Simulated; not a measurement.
# C2PH5, PBE: a self-consistent calculation at fixed positions

Program: an electronic-structure code (development build), plane waves with its own PAW datasets. The system is an isolated atom, molecule or cluster in a periodic box.

## Input

Lengths are in Å, energies in eV and positions fractional. Keys for the starting density, mixing and convergence are left out.

```yaml
crystal:
  lattice:
    - [12.155937, 0.0, 0.0]
    - [0.0, 12.430119, 0.0]
    - [0.0, 0.0, 12.597112]
  atoms:
    - { symbol: C, position: [0.383871265, 0.454879048, 0.522905298], spin: 2.0 }
    - { symbol: C, position: [0.462615049, 0.545051558, 0.563541406] }
    - { symbol: P, position: [0.552045321, 0.590356441, 0.456498256] }
    - { symbol: H, position: [0.432215911, 0.388927935, 0.50068882] }
    - { symbol: H, position: [0.412835958, 0.611072065, 0.592456915] }
    - { symbol: H, position: [0.508769608, 0.516785343, 0.625843855] }
    - { symbol: H, position: [0.481522768, 0.556958767, 0.374156145] }
    - { symbol: H, position: [0.616128735, 0.497713651, 0.455559833] }
kpoints:
  mp_grid: { grid: [1, 1, 1], shift: [0.0, 0.0, 0.0] }
magnetization:
  spin_polarized: true
scf:
  occupations: { method: fermi_dirac, width: 0.0516 }
hamiltonian:
  pseudopotentials: { kind: paw }
  xc: pbe
basis:
  ecutwfc: 420
```

## Result

- Free energy: -1333.0269 eV per cell, -166.6284 eV per atom (its zero depends on the PAW datasets)
- Energy extrapolated to zero smearing: -1333.0269 eV per cell
- Valence electrons: 18
- k-points at the start of the run: 1
- Spin: collinear
- Total spin moment of the cell: about 0.0 μB

Electrons near each atom are the smooth valence density's integral over a sphere (radii in Å: C 1.06, P 1.39, H 0.66). The spheres may overlap, only waves up to 11 Å⁻¹ are summed, and the values aren't ionic charges. The spin moments are the program's own, from other spheres that don't overlap.

| Atom | Electrons | Spin moment, μB |
|---|---|---|
| C 1 | 3.81 | 0.01 |
| C 2 | 4.60 | 0.00 |
| P 3 | 5.17 | -0.01 |
| H 4 | 0.94 | 0.00 |
| H 5 | 0.89 | 0.00 |
| H 6 | 0.95 | 0.01 |
| H 7 | 0.75 | 0.00 |
| H 8 | 0.77 | 0.00 |

Long-wave Fourier components of the smooth valence density, as the integral over the cell of the density times exp(-iG·r), in electrons:

| h k l | d, Å | Re | Im |
|---|---|---|---|
| 0 0 1 | 12.597 | -16.1 | 1.02 |
| 0 1 0 | 12.430 | -15.7 | 2.94 |
| 1 0 0 | 12.156 | -15.3 | -2.41 |
| 0 1 1 | 8.848 | 14.3 | -3.48 |
| 0 1 -1 | 8.848 | 13.8 | -1.34 |
| 1 0 1 | 8.747 | 15.0 | 1.34 |
| 1 0 -1 | 8.747 | 12.2 | 3.15 |
| 1 1 0 | 8.691 | 12.2 | -0.61 |
| 1 -1 0 | 8.691 | 14.6 | 5.16 |
| 1 1 1 | 7.154 | -12.1 | 1.55 |
| 1 1 -1 | 7.154 | -9.29 | -1.01 |
| 1 -1 1 | 7.154 | -14.1 | -3.89 |
| 1 -1 -1 | 7.154 | -12.0 | -5.15 |
| 0 0 2 | 6.299 | 11.3 | -1.78 |

This state isn't known to be the ground state.
